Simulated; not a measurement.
# Si4Ir4Tm2, a composed functional: a self-consistent calculation at fixed positions

Program: an electronic-structure code (development build), plane waves with its own PAW datasets. The cell is a known structure type with other elements put in, at an estimated volume. It was generated, and needn't be a real material.

## Input

Lengths are in Å, energies in eV and positions fractional. Keys for the starting density, mixing and convergence are left out.

```yaml
crystal:
  lattice:
    - [0.0, 4.85162, 3.04959]
    - [0.0, -4.85162, 3.04959]
    - [5.634679, 0.0, -3.04959]
  atoms:
    - { symbol: Si, position: [0.694, 0.806, 0.25] }
    - { symbol: Si, position: [0.056, 0.444, 0.25] }
    - { symbol: Si, position: [0.306, 0.194, 0.75] }
    - { symbol: Si, position: [0.944, 0.556, 0.75] }
    - { symbol: Ir, position: [0.74713, 0.49713, 0.99426] }
    - { symbol: Ir, position: [0.00287, 0.75287, 0.50574] }
    - { symbol: Ir, position: [0.25287, 0.50287, 0.00574] }
    - { symbol: Ir, position: [0.99713, 0.24713, 0.49426] }
    - { symbol: Tm, position: [0.375, 0.125, 0.25] }
    - { symbol: Tm, position: [0.625, 0.875, 0.75] }
kpoints:
  mp_grid: { grid: [4, 4, 3], shift: [0.5, 0.5, 0.0] }
magnetization:
  spin_polarized: false
scf:
  occupations: { method: cold, width: 0.0379 }
  lower_state_search: standard
hamiltonian:
  pseudopotentials: { kind: paw }
  xc: { exchange: r2scan, correlation: pbe }
basis:
  ecutwfc: 500
```

## Result

- Free energy: -76189.0647 eV per cell, -7618.9065 eV per atom (its zero depends on the PAW datasets)
- Energy extrapolated to zero smearing: -76189.0669 eV per cell
- Valence electrons: 130
- k-points at the start of the run: 16
- Spin: not polarised

Electrons near each atom are the smooth valence density's integral over a sphere (radii in Å: Si 1.40, Ir 1.40, Tm 1.40). The spheres may overlap, only waves up to 11 Å⁻¹ are summed, and the values aren't ionic charges.

| Atom | Electrons |
|---|---|
| Si 1 | 4.83 |
| Si 2 | 4.83 |
| Si 3 | 4.83 |
| Si 4 | 4.83 |
| Ir 5 | 16.76 |
| Ir 6 | 16.76 |
| Ir 7 | 16.76 |
| Ir 8 | 16.76 |
| Tm 9 | 20.79 |
| Tm 10 | 20.79 |

Long-wave Fourier components of the smooth valence density, as its integral over the cell times exp(-iG·r), in electrons:

| h k l | d, Å | Re | Im |
|---|---|---|---|
| 0 1 0 | 4.694 | -2.34 | 0.00 |
| 0 1 -1 | 4.694 | -2.33 | 0.00 |
| 1 0 0 | 4.694 | 2.34 | 0.00 |
| 1 0 -1 | 4.694 | -2.33 | 0.00 |
| 1 -1 1 | 3.677 | -28.6 | 0.00 |
| 1 -1 -1 | 3.677 | 28.6 | 0.00 |
| 0 1 1 | 3.038 | -42.6 | 0.00 |
| 0 1 -2 | 3.038 | -42.6 | 0.00 |
| 1 0 1 | 3.038 | -42.6 | 0.00 |
| 1 0 -2 | 3.038 | 42.6 | 0.00 |
| 0 0 2 | 2.817 | 3.14 | 0.00 |
| 1 -2 0 | 2.770 | 5.36 | 0.00 |
| 1 -2 1 | 2.770 | -5.36 | 0.00 |
| 2 -1 0 | 2.770 | -5.36 | 0.00 |

This state isn't known to be the ground state.
